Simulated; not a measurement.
# Cd2Na4, PBEsol: a self-consistent calculation at fixed positions

Program: an electronic-structure code (development build), plane waves with its own PAW datasets. The cell is a known structure type with other elements put in, then strained and with its atoms displaced. It was generated, and needn't be a real material.

## Input

Lengths are in Å, energies in eV and positions fractional. Keys for the starting density, mixing and convergence are left out.

```yaml
crystal:
  lattice:
    - [4.821882, -0.008007, -0.007872]
    - [-2.417875, 4.110424, -0.129338]
    - [-0.012656, -0.247404, 7.675442]
  atoms:
    - { symbol: Cd, position: [0.957343, 0.97556, 0.306877] }
    - { symbol: Cd, position: [0.954304, 0.972839, 0.74421] }
    - { symbol: Na, position: [0.35061, 0.676736, 0.484108] }
    - { symbol: Na, position: [0.70043, 0.394829, 0.963517] }
    - { symbol: Na, position: [0.325965, 0.722061, 0.061181] }
    - { symbol: Na, position: [0.691676, 0.286624, 0.566559] }
kpoints:
  mp_grid: { grid: [4, 5, 3], shift: [0.0, 0.5, 0.5] }
magnetization:
  spin_polarized: false
scf:
  occupations: { method: fermi_dirac }
  lower_state_search: "off"
hamiltonian:
  pseudopotentials: { kind: paw }
  xc: pbesol
basis:
  ecutwfc: 420
```

## Result

- Free energy: -22270.4793 eV per cell, -3711.7466 eV per atom (its zero depends on the PAW datasets)
- Energy extrapolated to zero smearing: -22270.4320 eV per cell
- Valence electrons: 76
- k-points at the start of the run: 31
- Spin: not polarised

Electrons near each atom are the smooth valence density's integral over a sphere (radii in Å: Cd 1.40, Na 1.40). The spheres may overlap, only waves up to 11 Å⁻¹ are summed, and the values aren't ionic charges.

| Atom | Electrons |
|---|---|
| Cd 1 | 18.69 |
| Cd 2 | 18.71 |
| Na 3 | 8.37 |
| Na 4 | 8.31 |
| Na 5 | 8.29 |
| Na 6 | 8.40 |

Long-wave Fourier components of the smooth valence density, as its integral over the cell times exp(-iG·r), in electrons:

| h k l | d, Å | Re | Im |
|---|---|---|---|
| 0 0 1 | 7.663 | -7.29 | 2.51 |
| 1 -1 0 | 4.163 | 13.9 | 3.68 |
| 1 0 0 | 4.150 | 18.1 | 10.2 |
| 0 1 0 | 4.100 | 19.4 | 7.32 |
| 0 0 2 | 3.832 | -3.53 | 3.25 |
| 0 1 -1 | 3.716 | -14.5 | 1.62 |
| 1 0 -1 | 3.705 | 3.47 | -2.15 |
| 1 -1 1 | 3.705 | 0.48 | -5.41 |
| 1 -1 -1 | 3.613 | -9.92 | -6.22 |
| 1 0 1 | 3.596 | -11.8 | -0.23 |
| 0 1 1 | 3.522 | -1.03 | 1.05 |
| 0 1 -2 | 2.894 | -31.0 | -7.80 |
| 1 0 -2 | 2.867 | -27.8 | -15.4 |
| 1 -1 2 | 2.862 | -34.0 | 11.4 |

This state isn't known to be the ground state.
